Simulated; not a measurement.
# CdAu2, r2SCAN: a self-consistent calculation at fixed positions

Program: an electronic-structure code (development build), plane waves with its own PAW datasets. The cell is a known structure type with other elements put in, at an estimated volume. It was generated, and needn't be a real material.

## Input

Lengths are in Å, energies in eV and positions fractional. Keys for the starting density, mixing and convergence are left out.

```yaml
crystal:
  lattice:
    - [0.0, 3.650473, 0.0]
    - [3.650473, 0.0, 0.0]
    - [1.825237, 1.825237, -4.438426]
  atoms:
    - { symbol: Cd, position: [0.0, 0.0, 0.0] }
    - { symbol: Au, position: [0.342, 0.342, 0.316] }
    - { symbol: Au, position: [0.658, 0.658, 0.684] }
kpoints:
  mp_grid: { grid: [5, 5, 4], shift: [0.0, 0.0, 0.5] }
magnetization:
  spin_polarized: false
scf:
  occupations: { method: fermi_dirac, width: 0.1249 }
  lower_state_search: "off"
hamiltonian:
  pseudopotentials: { kind: paw }
  xc: r2scan
basis:
  ecutwfc: 500
```

## Result

- Free energy: -34595.6164 eV per cell, -11531.8721 eV per atom (its zero depends on the PAW datasets)
- Energy extrapolated to zero smearing: -34595.5918 eV per cell
- Valence electrons: 58
- k-points at the start of the run: 30
- Spin: not polarised

Electrons near each atom are the smooth valence density's integral over a sphere (radii in Å: Cd 1.40, Au 1.40). The spheres may overlap, only waves up to 11 Å⁻¹ are summed, and the values aren't ionic charges.

| Atom | Electrons |
|---|---|
| Cd 1 | 18.71 |
| Au 2 | 17.80 |
| Au 3 | 17.80 |

Long-wave Fourier components of the smooth valence density, as its integral over the cell times exp(-iG·r), in electrons:

| h k l | d, Å | Re | Im |
|---|---|---|---|
| 0 0 1 | 4.438 | 4.23 | 0.00 |
| 0 1 0 | 3.376 | 0.33 | 0.00 |
| 0 1 1 | 3.376 | 0.34 | 0.00 |
| 1 0 0 | 3.376 | 0.33 | 0.00 |
| 1 0 1 | 3.376 | 0.34 | 0.00 |
| 1 1 1 | 2.581 | 32.1 | 0.00 |
| 1 -1 0 | 2.581 | 32.2 | 0.00 |
| 0 1 2 | 2.299 | 28.0 | 0.00 |
| 0 1 -1 | 2.299 | 28.0 | 0.00 |
| 1 0 2 | 2.299 | 28.0 | 0.00 |
| 1 0 -1 | 2.299 | 28.0 | 0.00 |
| 1 1 0 | 2.231 | 3.76 | 0.00 |
| 1 1 2 | 2.231 | 3.76 | 0.00 |
| 1 -1 1 | 2.231 | 3.76 | 0.00 |

This state isn't known to be the ground state.
